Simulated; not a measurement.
# Sm6S8, PBE: a self-consistent calculation at fixed positions

Program: an electronic-structure code (development build), plane waves with its own PAW datasets. The cell is a slab in vacuum. It was generated, and needn't be a real material.

## Input

Lengths are in Å, energies in eV and positions fractional. Keys for the starting density, mixing and convergence are left out.

```yaml
crystal:
  lattice:
    - [7.488295, 0.0, 0.0]
    - [-2.534641, 7.122768, 0.0]
    - [0.0, 0.0, 18.98013]
  atoms:
    - { symbol: Sm, position: [0.527516, 0.271914, 0.070776] }
    - { symbol: Sm, position: [0.084001, 0.454915, 0.103483] }
    - { symbol: Sm, position: [0.526267, 0.799588, 0.223315] }
    - { symbol: Sm, position: [0.682202, 0.820425, 0.021957] }
    - { symbol: Sm, position: [0.104258, 0.986813, 0.181212] }
    - { symbol: Sm, position: [0.724021, 0.358189, 0.261333] }
    - { symbol: S, position: [0.078704, 0.09047, 0.029113] }
    - { symbol: S, position: [0.125588, 0.598354, 0.259853] }
    - { symbol: S, position: [0.796077, 0.113328, 0.158395] }
    - { symbol: S, position: [0.365977, 0.002829, 0.300389] }
    - { symbol: S, position: [0.341298, 0.854459, 0.094869] }
    - { symbol: S, position: [0.365104, 0.375001, 0.192139] }
    - { symbol: S, position: [0.890413, 0.041309, 0.308241] }
    - { symbol: S, position: [0.78025, 0.636385, 0.142609] }
kpoints:
  mp_grid: { grid: [3, 3, 1], shift: [0.0, 0.0, 0.0] }
magnetization:
  spin_polarized: false
scf:
  occupations: { method: fermi_dirac }
  lower_state_search: "off"
hamiltonian:
  pseudopotentials: { kind: paw }
  xc: pbe
basis:
  ecutwfc: 420
```

## Result

- Free energy: -56675.4942 eV per cell, -4048.2496 eV per atom (its zero depends on the PAW datasets)
- Energy extrapolated to zero smearing: -56673.0018 eV per cell
- Valence electrons: 144
- k-points at the start of the run: 5
- Spin: not polarised

Electrons near each atom are the smooth valence density's integral over a sphere (radii in Å: Sm 1.40, S 1.32). The spheres may overlap, only waves up to 11 Å⁻¹ are summed, and the values aren't ionic charges.

| Atom | Electrons |
|---|---|
| Sm 1 | 13.63 |
| Sm 2 | 13.60 |
| Sm 3 | 13.64 |
| Sm 4 | 13.63 |
| Sm 5 | 13.60 |
| Sm 6 | 13.57 |
| S 7 | 5.20 |
| S 8 | 5.14 |
| S 9 | 5.34 |
| S 10 | 5.16 |
| S 11 | 5.32 |
| S 12 | 5.29 |
| S 13 | 5.07 |
| S 14 | 5.30 |

Long-wave Fourier components of the smooth valence density, as the integral over the cell of the density times exp(-iG·r), in electrons:

| h k l | d, Å | Re | Im |
|---|---|---|---|
| 0 0 1 | 18.980 | 65.3 | -100 |
| 0 0 2 | 9.490 | -25.3 | -57.5 |
| 0 1 0 | 7.123 | 11.1 | -1.90 |
| 1 0 0 | 7.055 | -6.85 | 10.0 |
| 0 1 1 | 6.669 | 0.28 | -4.94 |
| 0 1 -1 | 6.669 | 5.97 | 5.91 |
| 1 0 1 | 6.613 | -0.14 | 6.37 |
| 1 0 -1 | 6.613 | -7.83 | 0.67 |
| 0 0 3 | 6.327 | -7.54 | -0.73 |
| 1 -1 0 | 6.148 | -1.17 | 2.94 |
| 1 -1 1 | 5.849 | 7.47 | 12.6 |
| 1 -1 -1 | 5.849 | 10.3 | -3.66 |
| 0 1 2 | 5.697 | -2.13 | 3.22 |
| 0 1 -2 | 5.697 | 2.40 | -3.08 |

This state isn't known to be the ground state. Spin polarisation was switched off, and a magnetic state may lie much lower.
